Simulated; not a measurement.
# SnB2O6Mg, r2SCAN: a self-consistent calculation at fixed positions

Program: an electronic-structure code (development build), plane waves with its own PAW datasets. The cell is strained, with displaced atoms. It was generated, and needn't be a real material.

## Input

Lengths are in Å, energies in eV and positions fractional. Keys for the starting density, mixing and convergence are left out.

```yaml
crystal:
  lattice:
    - [2.256194, 4.114003, -0.160216]
    - [-2.34899, 4.167579, -0.163807]
    - [-2.314262, 1.209256, 4.79942]
  atoms:
    - { symbol: Sn, position: [0.503385, 0.991368, 0.496101] }
    - { symbol: B, position: [0.252452, 0.469636, 0.796306] }
    - { symbol: B, position: [0.744948, 0.539437, 0.179818] }
    - { symbol: O, position: [0.529214, 0.24908, 0.726549] }
    - { symbol: O, position: [0.230385, 0.787513, 0.745589] }
    - { symbol: O, position: [0.986295, 0.497988, 0.729082] }
    - { symbol: O, position: [0.496902, 0.726392, 0.27755] }
    - { symbol: O, position: [0.785047, 0.208575, 0.274564] }
    - { symbol: O, position: [0.023389, 0.48535, 0.260649] }
    - { symbol: Mg, position: [0.017661, 0.981639, 0.005284] }
kpoints:
  mp_grid: { grid: [5, 5, 4], shift: [0.0, 0.0, 0.0] }
magnetization:
  spin_polarized: false
scf:
  occupations: { method: tetrahedron }
  lower_state_search: "off"
hamiltonian:
  pseudopotentials: { kind: paw }
  xc: r2scan
basis:
  ecutwfc: 500
```

## Result

- Free energy: -11693.6246 eV per cell, -1169.3625 eV per atom (its zero depends on the PAW datasets)
- Valence electrons: 66
- k-points at the start of the run: 51
- Spin: not polarised

Electrons near each atom are the smooth valence density's integral over a sphere (radii in Å: Sn 1.40, B 1.15, O 0.95, Mg 1.40). The spheres may overlap, only waves up to 11 Å⁻¹ are summed, and the values aren't ionic charges.

| Atom | Electrons |
|---|---|
| Sn 1 | 12.40 |
| B 2 | 6.25 |
| B 3 | 6.41 |
| O 4 | 5.96 |
| O 5 | 5.93 |
| O 6 | 6.12 |
| O 7 | 6.02 |
| O 8 | 5.93 |
| O 9 | 6.12 |
| Mg 10 | 9.50 |

Long-wave Fourier components of the smooth valence density, as the integral over the cell of the density times exp(-iG·r), in electrons:

| h k l | d, Å | Re | Im |
|---|---|---|---|
| 0 0 1 | 4.844 | -4.82 | -0.40 |
| 1 1 0 | 4.059 | -0.58 | -0.87 |
| 0 1 1 | 3.872 | -1.47 | 1.10 |
| 1 0 0 | 3.805 | 0.01 | -0.22 |
| 0 1 0 | 3.606 | 5.59 | 0.89 |
| 1 0 -1 | 3.551 | 6.66 | -1.17 |
| 1 1 1 | 3.474 | 5.35 | 0.43 |
| 1 1 -1 | 2.842 | 23.5 | 0.19 |
| 0 1 2 | 2.656 | 21.1 | 2.19 |
| 1 0 1 | 2.635 | 22.2 | -1.75 |
| 0 0 2 | 2.422 | -10.8 | 0.36 |
| 0 1 -1 | 2.409 | -0.18 | 0.74 |
| 1 0 -2 | 2.392 | -1.73 | 0.65 |
| 1 2 1 | 2.387 | 6.60 | 1.89 |

This state isn't known to be the ground state.
